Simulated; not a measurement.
# Pu2O4, r2SCAN: a self-consistent calculation at fixed positions

Program: an electronic-structure code (development build), plane waves with its own PAW datasets. The cell is a known structure type with other elements put in, at an estimated volume. It was generated, and needn't be a real material.

## Input

Lengths are in Å, energies in eV and positions fractional. Keys for the starting density, mixing and convergence are left out.

```yaml
crystal:
  lattice:
    - [2.71360335, 2.71360335, 0.0]
    - [-2.71360335, 2.71360335, 0.0]
    - [0.0, 0.0, 5.42720669]
  atoms:
    - { symbol: Pu, position: [0.0, 0.0, 0.0], spin: 4.0 }
    - { symbol: Pu, position: [0.5, 0.5, 0.5], spin: 4.0 }
    - { symbol: O, position: [0.5, 0.0, 0.25] }
    - { symbol: O, position: [0.0, 0.5, 0.75] }
    - { symbol: O, position: [0.5, 0.0, 0.75] }
    - { symbol: O, position: [0.0, 0.5, 0.25] }
kpoints:
  mp_grid: { grid: [5, 5, 4], shift: [0.0, 0.0, 0.0] }
magnetization:
  spin_polarized: true
scf:
  occupations: { method: fermi_dirac, width: 0.0212 }
hamiltonian:
  pseudopotentials: { kind: paw }
  xc: r2scan
basis:
  ecutwfc: 500
```

## Result

- Free energy: -32442.3429 eV per cell, -5407.0572 eV per atom (its zero depends on the PAW datasets)
- Energy extrapolated to zero smearing: -32442.3429 eV per cell
- Valence electrons: 56
- k-points at the start of the run: 51 (the crystal's symmetry wasn't imposed)
- Spin: collinear
- Total spin moment of the cell: about 8.0 μB

Electrons near each atom are the smooth valence density's integral over a sphere (radii in Å: Pu 1.40, O 0.95). The spheres may overlap, only waves up to 11 Å⁻¹ are summed, and the values aren't ionic charges. The spin moments are the program's own, from other spheres that don't overlap.

| Atom | Electrons | Spin moment, μB |
|---|---|---|
| Pu 1 | 13.19 | 3.68 |
| Pu 2 | 13.19 | 3.68 |
| O 3 | 5.75 | -0.04 |
| O 4 | 5.75 | -0.04 |
| O 5 | 5.75 | -0.04 |
| O 6 | 5.75 | -0.04 |

Long-wave Fourier components of the smooth valence density, as the integral over the cell of the density times exp(-iG·r), in electrons:

| h k l | d, Å | Re | Im |
|---|---|---|---|
| 0 1 1 | 3.133 | 15.6 | 0.00 |
| 0 1 -1 | 3.133 | 15.6 | 0.00 |
| 1 0 1 | 3.133 | 15.6 | 0.00 |
| 1 0 -1 | 3.133 | 15.6 | 0.00 |
| 1 1 0 | 2.714 | -4.24 | 0.00 |
| 1 -1 0 | 2.714 | -4.24 | 0.00 |
| 0 0 2 | 2.714 | -4.24 | 0.00 |
| 1 1 1 | 2.427 | -0.02 | 0.00 |
| 1 -1 1 | 2.427 | 0.02 | 0.00 |
| 0 2 0 | 1.919 | 17.6 | 0.00 |
| 2 0 0 | 1.919 | 17.6 | 0.00 |
| 1 1 2 | 1.919 | 17.6 | 0.00 |
| 1 1 -2 | 1.919 | 17.6 | 0.00 |
| 1 -1 2 | 1.919 | 17.6 | 0.00 |

This state isn't known to be the ground state. An open f shell has many self-consistent states, and a run often ends in a higher one.
